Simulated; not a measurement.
# Tb2Mg2, PBE +U: a self-consistent calculation at fixed positions

Program: an electronic-structure code (development build), plane waves with its own PAW datasets. The cell matches entry 1522842 of the Crystallography Open Database, at 1.042 times its volume per atom.

## Input

Lengths are in Å, energies in eV and positions fractional. Keys for the starting density, mixing and convergence are left out.

```yaml
crystal:
  lattice:
    - [3.83066625, 3.83066625, 0.0]
    - [3.83066625, -3.83066625, 0.0]
    - [0.0, 0.0, 3.83066625]
  atoms:
    - { symbol: Tb, position: [0.0, 0.5, 0.5] }
    - { symbol: Tb, position: [0.5, 0.0, 0.5] }
    - { symbol: Mg, position: [0.0, 0.0, 0.0] }
    - { symbol: Mg, position: [0.5, 0.5, 0.0] }
kpoints:
  mp_grid: { grid: [4, 4, 5], shift: [0.5, 0.5, 0.0] }
magnetization:
  spin_polarized: true
scf:
  occupations: { method: gaussian, width: 0.1308 }
hamiltonian:
  pseudopotentials: { kind: paw }
  xc: pbe
  hubbard:
    projectors: all-electron-ortho-atomic
    sites: [{ species: Tb, l: f, u_eff: 2.06 }]
basis:
  ecutwfc: 420
```

## Result

- Free energy: -23734.9422 eV per cell, -5933.7356 eV per atom (its zero depends on the PAW datasets)
- Energy extrapolated to zero smearing: -23734.9181 eV per cell
- Valence electrons: 58
- k-points at the start of the run: 40 (the crystal's symmetry wasn't imposed)
- Spin: collinear
- Total spin moment of the cell: about -13.3 μB

Electrons near each atom are the smooth valence density's integral over a sphere (radii in Å: Tb 1.40, Mg 1.40). The spheres may overlap, only waves up to 11 Å⁻¹ are summed, and the values aren't ionic charges. The spin moments are the program's own, from other spheres that don't overlap.

| Atom | Electrons | Spin moment, μB |
|---|---|---|
| Tb 1 | 16.67 | -6.26 |
| Tb 2 | 16.67 | -6.26 |
| Mg 3 | 8.93 | -0.05 |
| Mg 4 | 8.93 | -0.05 |

Long-wave Fourier components of the smooth valence density, as its integral over the cell times exp(-iG·r), in electrons:

| h k l | d, Å | Re | Im |
|---|---|---|---|
| 1 1 0 | 3.831 | -11.2 | 0.00 |
| 0 0 1 | 3.831 | -11.2 | 0.00 |
| 1 -1 0 | 3.831 | -11.2 | 0.00 |
| 1 1 1 | 2.709 | 34.5 | 0.00 |
| 1 1 -1 | 2.709 | 34.5 | 0.00 |
| 2 0 0 | 2.709 | 34.5 | 0.00 |
| 0 2 0 | 2.709 | 34.5 | 0.00 |
| 1 -1 1 | 2.709 | 34.5 | 0.00 |
| 1 -1 -1 | 2.709 | 34.5 | 0.00 |
| 2 0 1 | 2.212 | -5.24 | 0.00 |
| 2 0 -1 | 2.212 | -5.24 | 0.00 |
| 0 2 1 | 2.212 | -5.24 | 0.00 |
| 0 2 -1 | 2.212 | -5.24 | 0.00 |
| 2 2 0 | 1.915 | 25.6 | 0.00 |

This state isn't known to be the ground state. An open f shell has many self-consistent states, and a run often ends in a higher one.
